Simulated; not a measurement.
# Cu2HgS4, r2SCAN: a self-consistent calculation at fixed positions

Program: an electronic-structure code (development build), plane waves with its own PAW datasets. The cell is a known structure type with other elements put in, at an estimated volume. It was generated, and needn't be a real material.

## Input

Lengths are in Å, energies in eV and positions fractional. Keys for the starting density, mixing and convergence are left out.

```yaml
crystal:
  lattice:
    - [0.0, 5.43486585, 0.0]
    - [5.43486585, 0.0, 0.0]
    - [2.71743293, 2.71743293, -5.08033245]
  atoms:
    - { symbol: Cu, position: [0.5, 0.5, 0.0] }
    - { symbol: Hg, position: [0.0, 0.0, 0.0] }
    - { symbol: Cu, position: [0.75, 0.25, 0.5] }
    - { symbol: S, position: [0.397, 0.417, 0.726] }
    - { symbol: S, position: [0.583, 0.123, 0.274] }
    - { symbol: S, position: [0.877, 0.857, 0.726] }
    - { symbol: S, position: [0.143, 0.603, 0.274] }
kpoints:
  mp_grid: { grid: [4, 4, 4], shift: [0.0, 0.0, 0.5] }
magnetization:
  spin_polarized: true
scf:
  occupations: { method: gaussian, width: 0.0877 }
hamiltonian:
  pseudopotentials: { kind: paw }
  xc: r2scan
basis:
  ecutwfc: 500
```

## Result

- Free energy: -30713.0074 eV per cell, -4387.5725 eV per atom (its zero depends on the PAW datasets)
- Energy extrapolated to zero smearing: -30712.9927 eV per cell
- Valence electrons: 82
- k-points at the start of the run: 12
- Spin: collinear
- Total spin moment of the cell: about 0.3 μB

Electrons near each atom are the smooth valence density's integral over a sphere (radii in Å: Cu 1.40, Hg 1.40, S 1.32). The spheres may overlap, only waves up to 11 Å⁻¹ are summed, and the values aren't ionic charges. The spin moments are the program's own, from other spheres that don't overlap.

| Atom | Electrons | Spin moment, μB |
|---|---|---|
| Cu 1 | 18.83 | 0.02 |
| Hg 2 | 18.65 | 0.01 |
| Cu 3 | 18.66 | 0.05 |
| S 4 | 5.24 | 0.03 |
| S 5 | 5.24 | 0.03 |
| S 6 | 5.24 | 0.03 |
| S 7 | 5.24 | 0.03 |

Long-wave Fourier components of the smooth valence density, as its integral over the cell times exp(-iG·r), in electrons:

| h k l | d, Å | Re | Im |
|---|---|---|---|
| 0 0 1 | 5.080 | 13.9 | 0.00 |
| 0 1 0 | 4.792 | -1.95 | -16.0 |
| 0 1 1 | 4.792 | -1.95 | 16.0 |
| 1 0 0 | 4.792 | -1.95 | 16.0 |
| 1 0 1 | 4.792 | -1.95 | -16.0 |
| 1 1 1 | 3.843 | 14.8 | 0.00 |
| 1 -1 0 | 3.843 | 14.8 | 0.00 |
| 1 1 0 | 3.065 | 41.9 | 10.3 |
| 1 1 2 | 3.065 | 41.9 | -10.3 |
| 1 -1 1 | 3.065 | 41.9 | 10.3 |
| 1 -1 -1 | 3.065 | 41.9 | -10.3 |
| 0 1 -1 | 2.874 | -1.15 | 14.5 |
| 1 0 -1 | 2.874 | -1.15 | -14.5 |
| 0 1 2 | 2.874 | -1.15 | -14.5 |

This state isn't known to be the ground state.
